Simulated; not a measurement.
# Rh12C4, PBE: a self-consistent calculation at fixed positions

Program: an electronic-structure code (development build), plane waves with its own PAW datasets. The cell is a known structure type with other elements put in, then strained and with its atoms displaced. It was generated, and needn't be a real material.

## Input

Lengths are in Å, energies in eV and positions fractional. Keys for the starting density, mixing and convergence are left out.

```yaml
crystal:
  lattice:
    - [5.432101, -0.051971, -0.165189]
    - [-0.064801, 6.732472, 0.139512]
    - [-0.142918, 0.096806, 4.753245]
  atoms:
    - { symbol: Rh, position: [0.027996, 0.247746, 0.873105] }
    - { symbol: Rh, position: [0.47439, 0.752447, 0.364644] }
    - { symbol: Rh, position: [0.523776, 0.240202, 0.638343] }
    - { symbol: Rh, position: [0.970653, 0.7539, 0.127454] }
    - { symbol: C, position: [0.879232, 0.254975, 0.439913] }
    - { symbol: C, position: [0.622305, 0.751272, 0.944096] }
    - { symbol: C, position: [0.386402, 0.251576, 0.034243] }
    - { symbol: C, position: [0.110835, 0.749774, 0.548205] }
    - { symbol: Rh, position: [0.180146, 0.06232, 0.330127] }
    - { symbol: Rh, position: [0.320554, 0.942324, 0.845184] }
    - { symbol: Rh, position: [0.68012, 0.436311, 0.156491] }
    - { symbol: Rh, position: [0.815791, 0.563746, 0.655979] }
    - { symbol: Rh, position: [0.832329, 0.935698, 0.665225] }
    - { symbol: Rh, position: [0.673309, 0.058992, 0.149617] }
    - { symbol: Rh, position: [0.322377, 0.557952, 0.842843] }
    - { symbol: Rh, position: [0.172597, 0.447256, 0.338683] }
kpoints:
  mp_grid: { grid: [4, 3, 4], shift: [0.5, 0.5, 0.0] }
magnetization:
  spin_polarized: false
scf:
  occupations: { method: fermi_dirac }
  lower_state_search: "off"
hamiltonian:
  pseudopotentials: { kind: paw }
  xc: pbe
basis:
  ecutwfc: 420
```

## Result

- Free energy: -77829.8187 eV per cell, -4864.3637 eV per atom (its zero depends on the PAW datasets)
- Energy extrapolated to zero smearing: -77829.5518 eV per cell
- Valence electrons: 220
- k-points at the start of the run: 24
- Spin: not polarised

Electrons near each atom are the smooth valence density's integral over a sphere (radii in Å: Rh 1.40, C 1.06). The spheres may overlap, only waves up to 11 Å⁻¹ are summed, and the values aren't ionic charges.

| Atom | Electrons |
|---|---|
| Rh 1 | 16.80 |
| Rh 2 | 16.67 |
| Rh 3 | 16.74 |
| Rh 4 | 16.88 |
| C 5 | 3.89 |
| C 6 | 3.95 |
| C 7 | 4.00 |
| C 8 | 3.93 |
| Rh 9 | 16.78 |
| Rh 10 | 16.88 |
| Rh 11 | 16.91 |
| Rh 12 | 16.80 |
| Rh 13 | 16.87 |
| Rh 14 | 16.89 |
| Rh 15 | 16.84 |
| Rh 16 | 16.76 |

Long-wave Fourier components of the smooth valence density, as its integral over the cell times exp(-iG·r), in electrons:

| h k l | d, Å | Re | Im |
|---|---|---|---|
| 0 1 0 | 6.728 | 1.48 | 0.56 |
| 1 0 0 | 5.424 | 0.40 | 0.02 |
| 0 0 1 | 4.744 | 3.88 | 0.16 |
| 1 -1 0 | 4.259 | 0.46 | -1.71 |
| 1 1 0 | 4.187 | -1.48 | 0.36 |
| 0 1 1 | 3.953 | 4.27 | -0.88 |
| 0 1 -1 | 3.805 | -0.79 | -2.33 |
| 1 0 -1 | 3.682 | 2.21 | 0.37 |
| 1 0 1 | 3.469 | 1.03 | -0.70 |
| 0 2 0 | 3.364 | 11.2 | -1.12 |
| 1 -1 -1 | 3.290 | -5.43 | -1.98 |
| 1 1 -1 | 3.173 | 7.82 | 0.42 |
| 1 1 1 | 3.107 | 3.49 | 0.57 |
| 1 -1 1 | 3.061 | -3.13 | 2.69 |

This state isn't known to be the ground state.
